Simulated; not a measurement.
# RbF3V, B3LYP: a self-consistent calculation at fixed positions

Program: an electronic-structure code (development build), plane waves with its own PAW datasets. The cell matches entry 4344528 of the Crystallography Open Database, at 0.978 times its volume per atom.

## Input

Lengths are in Å, energies in eV and positions fractional. Keys for the starting density, mixing and convergence are left out.

```yaml
crystal:
  lattice:
    - [4.150498, 0.0, 0.0]
    - [0.0, 4.150498, 0.0]
    - [0.0, 0.0, 4.150498]
  atoms:
    - { symbol: Rb, position: [0.0, 0.0, 0.0] }
    - { symbol: F, position: [0.5, 0.5, 0.0] }
    - { symbol: F, position: [0.0, 0.5, 0.5] }
    - { symbol: F, position: [0.5, 0.0, 0.5] }
    - { symbol: V, position: [0.5, 0.5, 0.5], spin: 2.0 }
kpoints:
  mp_grid: { grid: [3, 3, 3], shift: [0, 0, 0] }
magnetization:
  spin_polarized: true
scf:
  occupations: { method: fermi_dirac }
hamiltonian:
  pseudopotentials: { kind: paw }
  xc: b3lyp
basis:
  ecutwfc: 420
```

## Result

The hybrid ran on the mesh above. Its free energy and density were then corrected to a 4×4×4 mesh, by adding the change that a BLYP run showed between the two meshes.

- Free energy: -8635.9646 eV per cell, -1727.1929 eV per atom (its zero depends on the PAW datasets)
- Valence electrons: 43
- k-points at the start of the run: 4
- Spin: collinear
- Total spin moment of the cell: about 3.0 μB

Electrons near each atom are the smooth valence density's integral over a sphere (radii in Å: Rb 1.40, F 0.96, V 1.40). The spheres may overlap, only waves up to 11 Å⁻¹ are summed, and the values aren't ionic charges. The spin moments are the program's own, from other spheres that don't overlap.

| Atom | Electrons | Spin moment, μB |
|---|---|---|
| Rb 1 | 7.49 | 0.00 |
| F 2 | 6.78 | 0.04 |
| F 3 | 6.78 | 0.04 |
| F 4 | 6.78 | 0.04 |
| V 5 | 12.29 | 2.27 |

Long-wave Fourier components of the smooth valence density, as its integral over the cell times exp(-iG·r), in electrons:

| h k l | d, Å | Re | Im |
|---|---|---|---|
| 0 0 1 | 4.151 | -10.5 | 0.00 |
| 0 1 0 | 4.151 | -10.5 | 0.00 |
| 1 0 0 | 4.151 | -10.5 | 0.00 |
| 0 1 1 | 2.935 | 6.84 | 0.00 |
| 0 1 -1 | 2.935 | 6.84 | 0.00 |
| 1 0 1 | 2.935 | 6.84 | 0.00 |
| 1 0 -1 | 2.935 | 6.84 | 0.00 |
| 1 1 0 | 2.935 | 6.84 | 0.00 |
| 1 -1 0 | 2.935 | 6.84 | 0.00 |
| 1 1 1 | 2.396 | 10.2 | 0.00 |
| 1 1 -1 | 2.396 | 10.2 | 0.00 |
| 1 -1 1 | 2.396 | 10.2 | 0.00 |
| 1 -1 -1 | 2.396 | 10.2 | 0.00 |
| 0 0 2 | 2.075 | 20.7 | 0.00 |

This state isn't known to be the ground state. A hybrid can settle in a wrong state on a partly filled d or f shell, so these values are doubtful.
